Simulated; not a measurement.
# NbK3F8C, r2SCAN: a self-consistent calculation at fixed positions

Program: an electronic-structure code (development build), plane waves with its own PAW datasets. The cell is a known structure type with other elements put in, at an estimated volume. It was generated, and needn't be a real material.

## Input

Lengths are in Å, energies in eV and positions fractional. Keys for the starting density, mixing and convergence are left out.

```yaml
crystal:
  lattice:
    - [4.75872173, 4.91575924, 0.0]
    - [4.75872173, -4.91575924, 0.0]
    - [3.21636661, 0.0, -4.97364605]
  atoms:
    - { symbol: Nb, position: [0.41528, 0.41528, 0.79619] }
    - { symbol: K, position: [0.0055, 0.0055, 0.7153] }
    - { symbol: K, position: [0.77035, 0.33365, 0.15714] }
    - { symbol: K, position: [0.33365, 0.77035, 0.15714] }
    - { symbol: F, position: [0.3083, 0.3083, 0.1407] }
    - { symbol: F, position: [0.6639, 0.6639, 0.7278] }
    - { symbol: F, position: [0.6616, 0.6616, 0.3377] }
    - { symbol: F, position: [0.9232, 0.9232, 0.304] }
    - { symbol: F, position: [0.4437, 0.1649, 0.7023] }
    - { symbol: F, position: [0.1649, 0.4437, 0.7023] }
    - { symbol: F, position: [0.6468, 0.232, 0.7336] }
    - { symbol: F, position: [0.232, 0.6468, 0.7336] }
    - { symbol: C, position: [0.7554, 0.7554, 0.446] }
kpoints:
  mp_grid: { grid: [3, 3, 4], shift: [0.5, 0.5, 0.5] }
magnetization:
  spin_polarized: false
scf:
  occupations: { method: gaussian, width: 0.0886 }
  lower_state_search: "off"
hamiltonian:
  pseudopotentials: { kind: paw }
  xc: r2scan
basis:
  ecutwfc: 500
```

## Result

- Free energy: -15910.2128 eV per cell, -1223.8625 eV per atom (its zero depends on the PAW datasets)
- Energy extrapolated to zero smearing: -15910.1808 eV per cell
- Valence electrons: 100
- k-points at the start of the run: 12
- Spin: not polarised

Electrons near each atom are the smooth valence density's integral over a sphere (radii in Å: Nb 1.40, K 1.40, F 0.96, C 1.06). The spheres may overlap, only waves up to 11 Å⁻¹ are summed, and the values aren't ionic charges.

| Atom | Electrons |
|---|---|
| Nb 1 | 12.32 |
| K 2 | 7.79 |
| K 3 | 7.80 |
| K 4 | 7.80 |
| F 5 | 6.90 |
| F 6 | 6.87 |
| F 7 | 6.90 |
| F 8 | 6.89 |
| F 9 | 6.89 |
| F 10 | 6.89 |
| F 11 | 6.87 |
| F 12 | 6.87 |
| C 13 | 5.32 |

Long-wave Fourier components of the smooth valence density, as its integral over the cell times exp(-iG·r), in electrons:

| h k l | d, Å | Re | Im |
|---|---|---|---|
| 0 1 0 | 6.202 | -13.9 | -2.64 |
| 1 0 0 | 6.202 | -13.9 | -2.64 |
| 0 1 1 | 5.057 | 7.61 | -18.8 |
| 1 0 1 | 5.057 | 7.61 | -18.8 |
| 0 0 1 | 4.974 | -1.73 | 18.9 |
| 1 -1 0 | 4.916 | 18.7 | 0.00 |
| 1 1 1 | 4.545 | -13.1 | 1.62 |
| 1 1 0 | 3.996 | 9.88 | 14.1 |
| 1 -1 1 | 3.496 | -7.41 | -0.52 |
| 1 -1 -1 | 3.496 | -7.41 | 0.52 |
| 0 2 1 | 3.337 | 11.1 | 20.8 |
| 2 0 1 | 3.337 | 11.1 | 20.8 |
| 0 1 -1 | 3.266 | -14.7 | -0.54 |
| 1 0 -1 | 3.266 | -14.7 | -0.54 |

This state isn't known to be the ground state.
